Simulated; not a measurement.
# Be4Br8, a composed functional: a self-consistent calculation at fixed positions

Program: an electronic-structure code (development build), plane waves with its own PAW datasets. The cell is a known structure type with other elements put in, at an estimated volume. It was generated, and needn't be a real material.

## Input

Lengths are in Å, energies in eV and positions fractional. Keys for the starting density, mixing and convergence are left out.

```yaml
crystal:
  lattice:
    - [7.487873, 0.0, 0.0]
    - [0.0, 4.487783, 0.0]
    - [0.0, 0.0, 8.981538]
  atoms:
    - { symbol: Be, position: [0.2491, 0.25, 0.1179] }
    - { symbol: Be, position: [0.2509, 0.75, 0.6179] }
    - { symbol: Be, position: [0.7491, 0.25, 0.3821] }
    - { symbol: Be, position: [0.7509, 0.75, 0.8821] }
    - { symbol: Br, position: [0.1431, 0.25, 0.4299] }
    - { symbol: Br, position: [0.3569, 0.75, 0.9299] }
    - { symbol: Br, position: [0.6431, 0.25, 0.0701] }
    - { symbol: Br, position: [0.8569, 0.75, 0.5701] }
    - { symbol: Br, position: [0.0287, 0.25, 0.8293] }
    - { symbol: Br, position: [0.4713, 0.75, 0.3293] }
    - { symbol: Br, position: [0.5287, 0.25, 0.6707] }
    - { symbol: Br, position: [0.9713, 0.75, 0.1707] }
kpoints:
  mp_grid: { grid: [3, 4, 2], shift: [0.0, 0.0, 0.5] }
magnetization:
  spin_polarized: false
scf:
  occupations: { method: gaussian, width: 0.2101 }
  lower_state_search: "off"
hamiltonian:
  pseudopotentials: { kind: paw }
  xc: { exchange: r2scan, correlation: pbe }
basis:
  ecutwfc: 500
```

## Result

- Free energy: -22710.8177 eV per cell, -1892.5681 eV per atom (its zero depends on the PAW datasets)
- Energy extrapolated to zero smearing: -22710.8177 eV per cell
- Valence electrons: 64
- k-points at the start of the run: 6
- Spin: not polarised

Electrons near each atom are the smooth valence density's integral over a sphere (radii in Å: Be 1.31, Br 1.40). The spheres may overlap, only waves up to 11 Å⁻¹ are summed, and the values aren't ionic charges.

| Atom | Electrons |
|---|---|
| Be 1 | 0.70 |
| Be 2 | 0.70 |
| Be 3 | 0.70 |
| Be 4 | 0.70 |
| Br 5 | 6.02 |
| Br 6 | 6.02 |
| Br 7 | 6.02 |
| Br 8 | 6.02 |
| Br 9 | 6.03 |
| Br 10 | 6.03 |
| Br 11 | 6.03 |
| Br 12 | 6.03 |

Long-wave Fourier components of the smooth valence density, as its integral over the cell times exp(-iG·r), in electrons:

| h k l | d, Å | Re | Im |
|---|---|---|---|
| 1 0 1 | 5.751 | -1.88 | 0.00 |
| 1 0 -1 | 5.751 | -1.88 | 0.00 |
| 0 0 2 | 4.491 | 2.06 | 0.00 |
| 0 1 1 | 4.014 | 6.47 | 0.00 |
| 0 1 -1 | 4.014 | -6.47 | 0.00 |
| 1 0 2 | 3.851 | 10.4 | 0.00 |
| 1 0 -2 | 3.851 | -10.4 | 0.00 |
| 2 0 0 | 3.744 | 9.61 | 0.00 |
| 1 1 1 | 3.538 | 8.04 | 0.00 |
| 1 1 -1 | 3.538 | 8.04 | 0.00 |
| 1 -1 1 | 3.538 | -8.04 | 0.00 |
| 1 -1 -1 | 3.538 | -8.04 | 0.00 |
| 2 0 1 | 3.456 | -1.60 | 0.00 |
| 2 0 -1 | 3.456 | 1.60 | 0.00 |

This state isn't known to be the ground state.
